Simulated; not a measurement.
# TlSc3B, a composed functional: a self-consistent calculation at fixed positions

Program: an electronic-structure code (development build), plane waves with its own PAW datasets. The cell matches entry 1511325 of the Crystallography Open Database, at 1.009 times its volume per atom.

## Input

Lengths are in Å, energies in eV and positions fractional. Keys for the starting density, mixing and convergence are left out.

```yaml
crystal:
  lattice:
    - [4.53393976, 0.0, 0.0]
    - [0.0, 4.53393976, 0.0]
    - [0.0, 0.0, 4.53393976]
  atoms:
    - { symbol: Tl, position: [0.0, 0.0, 0.0] }
    - { symbol: Sc, position: [0.0, 0.5, 0.5] }
    - { symbol: Sc, position: [0.5, 0.0, 0.5] }
    - { symbol: Sc, position: [0.5, 0.5, 0.0] }
    - { symbol: B, position: [0.5, 0.5, 0.5] }
kpoints:
  mp_grid: { grid: [4, 4, 4], shift: [0.0, 0.0, 0.0] }
magnetization:
  spin_polarized: false
scf:
  occupations: { method: fermi_dirac }
  lower_state_search: "off"
hamiltonian:
  pseudopotentials: { kind: paw }
  xc: { exchange: b88, correlation: pbe }
basis:
  ecutwfc: 420
```

## Result

- Free energy: -18067.8722 eV per cell, -3613.5744 eV per atom (its zero depends on the PAW datasets)
- Energy extrapolated to zero smearing: -18067.8014 eV per cell
- Valence electrons: 49
- k-points at the start of the run: 10
- Spin: not polarised

Electrons near each atom are the smooth valence density's integral over a sphere (radii in Å: Tl 1.40, Sc 1.40, B 1.15). The spheres may overlap, only waves up to 11 Å⁻¹ are summed, and the values aren't ionic charges.

| Atom | Electrons |
|---|---|
| Tl 1 | 11.48 |
| Sc 2 | 9.70 |
| Sc 3 | 9.70 |
| Sc 4 | 9.70 |
| B 5 | 3.06 |

Long-wave Fourier components of the smooth valence density, as its integral over the cell times exp(-iG·r), in electrons:

| h k l | d, Å | Re | Im |
|---|---|---|---|
| 0 0 1 | 4.534 | -0.99 | 0.00 |
| 0 1 0 | 4.534 | -0.99 | 0.00 |
| 1 0 0 | 4.534 | -0.99 | 0.00 |
| 0 1 1 | 3.206 | 2.52 | 0.00 |
| 0 1 -1 | 3.206 | 2.52 | 0.00 |
| 1 0 1 | 3.206 | 2.52 | 0.00 |
| 1 0 -1 | 3.206 | 2.52 | 0.00 |
| 1 1 0 | 3.206 | 2.52 | 0.00 |
| 1 -1 0 | 3.206 | 2.52 | 0.00 |
| 1 1 1 | 2.618 | 21.4 | 0.00 |
| 1 1 -1 | 2.618 | 21.4 | 0.00 |
| 1 -1 1 | 2.618 | 21.4 | 0.00 |
| 1 -1 -1 | 2.618 | 21.4 | 0.00 |
| 0 0 2 | 2.267 | 19.8 | 0.00 |

This state isn't known to be the ground state.
